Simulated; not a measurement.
# Bi2YIO4, a composed functional: a self-consistent calculation at fixed positions

Program: an electronic-structure code (development build), plane waves with its own PAW datasets. The cell matches entry 1526549 of the Crystallography Open Database, at 0.981 times its volume per atom.

## Input

Lengths are in Å, energies in eV and positions fractional. Keys for the starting density, mixing and convergence are left out.

```yaml
crystal:
  lattice:
    - [3.873165, 0.0, 0.0]
    - [0.0, 3.873165, 0.0]
    - [0.0, 0.0, 9.491873]
  atoms:
    - { symbol: Bi, position: [0.5, 0.5, 0.7414] }
    - { symbol: Bi, position: [0.5, 0.5, 0.2586] }
    - { symbol: "Y", position: [0.0, 0.0, 0.0] }
    - { symbol: I, position: [0.0, 0.0, 0.5] }
    - { symbol: O, position: [0.5, 0.0, 0.858] }
    - { symbol: O, position: [0.0, 0.5, 0.858] }
    - { symbol: O, position: [0.5, 0.0, 0.142] }
    - { symbol: O, position: [0.0, 0.5, 0.142] }
kpoints:
  mp_grid: { grid: [3, 3, 1], shift: [0, 0, 0] }
magnetization:
  spin_polarized: false
scf:
  occupations: { method: fermi_dirac }
hamiltonian:
  pseudopotentials: { kind: paw }
  xc:
    exchange: pbe
    correlation: pbe
    exx: { coeff: 0.154, omega: 0.323 }
basis:
  ecutwfc: 420
```

## Result

The hybrid ran on the mesh above. Its free energy and density were then corrected to a 5×5×2 mesh, by adding the change that a PBE run showed between the two meshes.

- Free energy: -38437.9509 eV per cell, -4804.7439 eV per atom (its zero depends on the PAW datasets)
- Valence electrons: 82
- k-points at the start of the run: 3
- Spin: not polarised

Electrons near each atom are the smooth valence density's integral over a sphere (radii in Å: Bi 1.40, Y 1.40, I 1.40, O 0.95). The spheres may overlap, only waves up to 11 Å⁻¹ are summed, and the values aren't ionic charges.

| Atom | Electrons |
|---|---|
| Bi 1 | 12.73 |
| Bi 2 | 12.73 |
| Y 3 | 8.93 |
| I 4 | 15.15 |
| O 5 | 5.73 |
| O 6 | 5.73 |
| O 7 | 5.73 |
| O 8 | 5.73 |

Long-wave Fourier components of the smooth valence density, as the integral over the cell of the density times exp(-iG·r), in electrons:

| h k l | d, Å | Re | Im |
|---|---|---|---|
| 0 0 1 | 9.492 | 7.19 | 0.00 |
| 0 0 2 | 4.746 | -5.33 | 0.00 |
| 0 1 0 | 3.873 | -0.52 | 0.00 |
| 1 0 0 | 3.873 | -0.52 | 0.00 |
| 0 1 1 | 3.586 | -4.19 | 0.00 |
| 0 1 -1 | 3.586 | -4.19 | 0.00 |
| 1 0 1 | 3.586 | -4.19 | 0.00 |
| 1 0 -1 | 3.586 | -4.19 | 0.00 |
| 0 0 3 | 3.164 | -19.1 | 0.00 |
| 0 1 2 | 3.001 | 31.0 | 0.00 |
| 0 1 -2 | 3.001 | 31.0 | 0.00 |
| 1 0 2 | 3.001 | 31.0 | 0.00 |
| 1 0 -2 | 3.001 | 31.0 | 0.00 |
| 1 1 0 | 2.739 | 11.1 | 0.00 |

This state isn't known to be the ground state.
